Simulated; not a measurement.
# Rh2Sb, r2SCAN with spin-orbit coupling: a self-consistent calculation at fixed positions

Program: an electronic-structure code (development build), plane waves with its own PAW datasets. The cell is a known structure type with other elements put in, at an estimated volume. It was generated, and needn't be a real material.

## Input

Lengths are in Å, energies in eV and positions fractional. Keys for the starting density, mixing and convergence are left out.

```yaml
crystal:
  lattice:
    - [0.0, 2.938828, 2.938828]
    - [2.938828, 0.0, 2.938828]
    - [2.938828, 2.938828, 0.0]
  atoms:
    - { symbol: Rh, position: [0.25, 0.25, 0.25], spin: 1, spin_axis: [0.70711, 0.70711, 0.0] }
    - { symbol: Rh, position: [0.75, 0.75, 0.75], spin: 1, spin_axis: [0.70711, 0.70711, 0.0] }
    - { symbol: Sb, position: [0.0, 0.0, 0.0] }
kpoints:
  mp_grid: { grid: [5, 5, 5], shift: [0.0, 0.0, 0.0] }
magnetization:
  noncollinear: true
  spin_orbit: true
scf:
  occupations: { method: fermi_dirac }
hamiltonian:
  pseudopotentials: { kind: paw_fr }
  xc: r2scan
basis:
  ecutwfc: 500
```

## Result

- Free energy: -19306.1193 eV per cell, -6435.3731 eV per atom (its zero depends on the PAW datasets)
- Energy extrapolated to zero smearing: -19306.0995 eV per cell
- Valence electrons: 49
- k-points at the start of the run: 27
- Spin: spinor wavefunctions, with every site's spin moment under 0.01 μB

Electrons near each atom are the smooth valence density's integral over a sphere (radii in Å: Rh 1.40, Sb 1.40). The spheres may overlap, only waves up to 11 Å⁻¹ are summed, and the values aren't ionic charges.

| Atom | Electrons |
|---|---|
| Rh 1 | 16.54 |
| Rh 2 | 16.54 |
| Sb 3 | 13.71 |

Long-wave Fourier components of the smooth valence density, as the integral over the cell of the density times exp(-iG·r), in electrons:

| h k l | d, Å | Re | Im |
|---|---|---|---|
| 0 0 1 | 3.393 | 9.70 | 0.00 |
| 0 1 0 | 3.393 | 9.70 | 0.00 |
| 1 0 0 | 3.393 | 9.70 | 0.00 |
| 1 1 1 | 3.393 | 9.70 | 0.00 |
| 0 1 1 | 2.939 | -12.4 | 0.00 |
| 1 0 1 | 2.939 | -12.4 | 0.00 |
| 1 1 0 | 2.939 | -12.4 | 0.00 |
| 0 1 -1 | 2.078 | 20.3 | 0.00 |
| 1 0 -1 | 2.078 | 20.3 | 0.00 |
| 1 1 2 | 2.078 | 20.3 | 0.00 |
| 1 2 1 | 2.078 | 20.3 | 0.00 |
| 1 -1 0 | 2.078 | 20.3 | 0.00 |
| 2 1 1 | 2.078 | 20.3 | 0.00 |
| 1 1 -1 | 1.772 | 4.94 | 0.00 |

This state isn't known to be the ground state.
